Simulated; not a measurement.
# SrO6GeTe, r2SCAN: a self-consistent calculation at fixed positions

Program: an electronic-structure code (development build), plane waves with its own PAW datasets. The cell matches entry 1522217 of the Crystallography Open Database, at 0.996 times its volume per atom.

## Input

Lengths are in Å, energies in eV and positions fractional. Keys for the starting density, mixing and convergence are left out.

```yaml
crystal:
  lattice:
    - [2.52957, 4.381343, 0.0]
    - [-2.52957, 4.381343, 0.0]
    - [0.0, 0.0, 5.396984]
  atoms:
    - { symbol: Sr, position: [0.0, 0.0, 0.0] }
    - { symbol: O, position: [0.38, 0.625, 0.3111] }
    - { symbol: O, position: [0.995, 0.38, 0.3111] }
    - { symbol: O, position: [0.625, 0.995, 0.3111] }
    - { symbol: O, position: [0.995, 0.625, 0.6889] }
    - { symbol: O, position: [0.625, 0.38, 0.6889] }
    - { symbol: O, position: [0.38, 0.995, 0.6889] }
    - { symbol: Ge, position: [0.6667, 0.6666, 0.5] }
    - { symbol: Te, position: [0.3333, 0.3334, 0.5] }
kpoints:
  mp_grid: { grid: [4, 4, 4], shift: [0.0, 0.0, 0.5] }
magnetization:
  spin_polarized: false
scf:
  occupations: { method: methfessel_paxton, width: 0.0362 }
  lower_state_search: "off"
hamiltonian:
  pseudopotentials: { kind: paw }
  xc: r2scan
basis:
  ecutwfc: 500
```

## Result

- Free energy: -18266.2909 eV per cell, -2029.5879 eV per atom (its zero depends on the PAW datasets)
- Energy extrapolated to zero smearing: -18266.2909 eV per cell
- Valence electrons: 76
- k-points at the start of the run: 20
- Spin: not polarised

Electrons near each atom are the smooth valence density's integral over a sphere (radii in Å: Sr 1.40, O 0.95, Ge 1.40, Te 1.40). The spheres may overlap, only waves up to 11 Å⁻¹ are summed, and the values aren't ionic charges.

| Atom | Electrons |
|---|---|
| Sr 1 | 7.99 |
| O 2 | 5.86 |
| O 3 | 5.86 |
| O 4 | 5.86 |
| O 5 | 5.86 |
| O 6 | 5.86 |
| O 7 | 5.86 |
| Ge 8 | 14.78 |
| Te 9 | 15.57 |

Long-wave Fourier components of the smooth valence density, as its integral over the cell times exp(-iG·r), in electrons:

| h k l | d, Å | Re | Im |
|---|---|---|---|
| 0 0 1 | 5.397 | -29.9 | 0.00 |
| 0 1 0 | 4.381 | -9.47 | 0.15 |
| 1 0 0 | 4.381 | -9.46 | 0.15 |
| 1 1 0 | 4.381 | -9.46 | -0.15 |
| 0 1 1 | 3.402 | 16.9 | -0.25 |
| 0 1 -1 | 3.402 | 16.9 | -0.25 |
| 1 0 1 | 3.402 | 16.9 | -0.25 |
| 1 0 -1 | 3.402 | 16.9 | -0.25 |
| 1 1 1 | 3.402 | 16.9 | 0.25 |
| 1 1 -1 | 3.402 | 16.9 | 0.25 |
| 0 0 2 | 2.699 | 3.23 | 0.00 |
| 1 2 0 | 2.530 | 8.91 | 0.00 |
| 1 -1 0 | 2.530 | 8.91 | 0.00 |
| 2 1 0 | 2.530 | 8.91 | 0.00 |

This state isn't known to be the ground state.
